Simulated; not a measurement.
# F6MgPd, PBE: a self-consistent calculation at fixed positions

Program: an electronic-structure code (development build), plane waves with its own PAW datasets. The cell matches entry 1537398 of the Crystallography Open Database, at 0.980 times its volume per atom.

## Input

Lengths are in Å, energies in eV and positions fractional. Keys for the starting density, mixing and convergence are left out.

```yaml
crystal:
  lattice:
    - [2.472845, 4.283087, 0.0]
    - [-2.472845, 4.283087, 0.0]
    - [0.0, -2.855391, 4.462373]
  atoms:
    - { symbol: F, position: [0.244, 0.624, 0.775] }
    - { symbol: F, position: [0.907, 0.244, 0.775] }
    - { symbol: F, position: [0.624, 0.907, 0.775] }
    - { symbol: F, position: [0.756, 0.376, 0.225] }
    - { symbol: F, position: [0.093, 0.756, 0.225] }
    - { symbol: F, position: [0.376, 0.093, 0.225] }
    - { symbol: Mg, position: [0.5, 0.5, 0.5] }
    - { symbol: Pd, position: [0.0, 0.0, 0.0] }
kpoints:
  mp_grid: { grid: [5, 5, 4], shift: [0.0, 0.0, 0.5] }
magnetization:
  spin_polarized: false
scf:
  occupations: { method: fermi_dirac }
  lower_state_search: "off"
hamiltonian:
  pseudopotentials: { kind: paw }
  xc: pbe
basis:
  ecutwfc: 420
```

## Result

- Free energy: -13746.3573 eV per cell, -1718.2947 eV per atom (its zero depends on the PAW datasets)
- Energy extrapolated to zero smearing: -13746.3573 eV per cell
- Valence electrons: 70
- k-points at the start of the run: 50
- Spin: not polarised

Electrons near each atom are the smooth valence density's integral over a sphere (radii in Å: F 0.96, Mg 1.40, Pd 1.40). The spheres may overlap, only waves up to 11 Å⁻¹ are summed, and the values aren't ionic charges.

| Atom | Electrons |
|---|---|
| F 1 | 6.77 |
| F 2 | 6.77 |
| F 3 | 6.77 |
| F 4 | 6.77 |
| F 5 | 6.77 |
| F 6 | 6.77 |
| Mg 7 | 9.40 |
| Pd 8 | 19.03 |

Long-wave Fourier components of the smooth valence density, as its integral over the cell times exp(-iG·r), in electrons:

| h k l | d, Å | Re | Im |
|---|---|---|---|
| 0 0 1 | 4.462 | 12.0 | 0.00 |
| 0 1 0 | 4.079 | 7.69 | 0.00 |
| 1 0 0 | 4.079 | 7.69 | 0.00 |
| 1 1 -1 | 4.079 | 7.69 | 0.00 |
| 0 1 -1 | 3.608 | 23.5 | 0.00 |
| 1 0 -1 | 3.608 | 23.5 | 0.00 |
| 1 1 0 | 3.608 | 23.5 | 0.00 |
| 0 1 1 | 2.637 | 14.5 | 0.00 |
| 1 1 -2 | 2.637 | 14.5 | 0.00 |
| 1 0 1 | 2.637 | 14.5 | 0.00 |
| 1 2 -1 | 2.473 | 2.04 | 0.00 |
| 1 -1 0 | 2.473 | 2.04 | 0.00 |
| 2 1 -1 | 2.473 | 2.04 | 0.00 |
| 0 1 -2 | 2.270 | 1.79 | 0.00 |

This state isn't known to be the ground state.
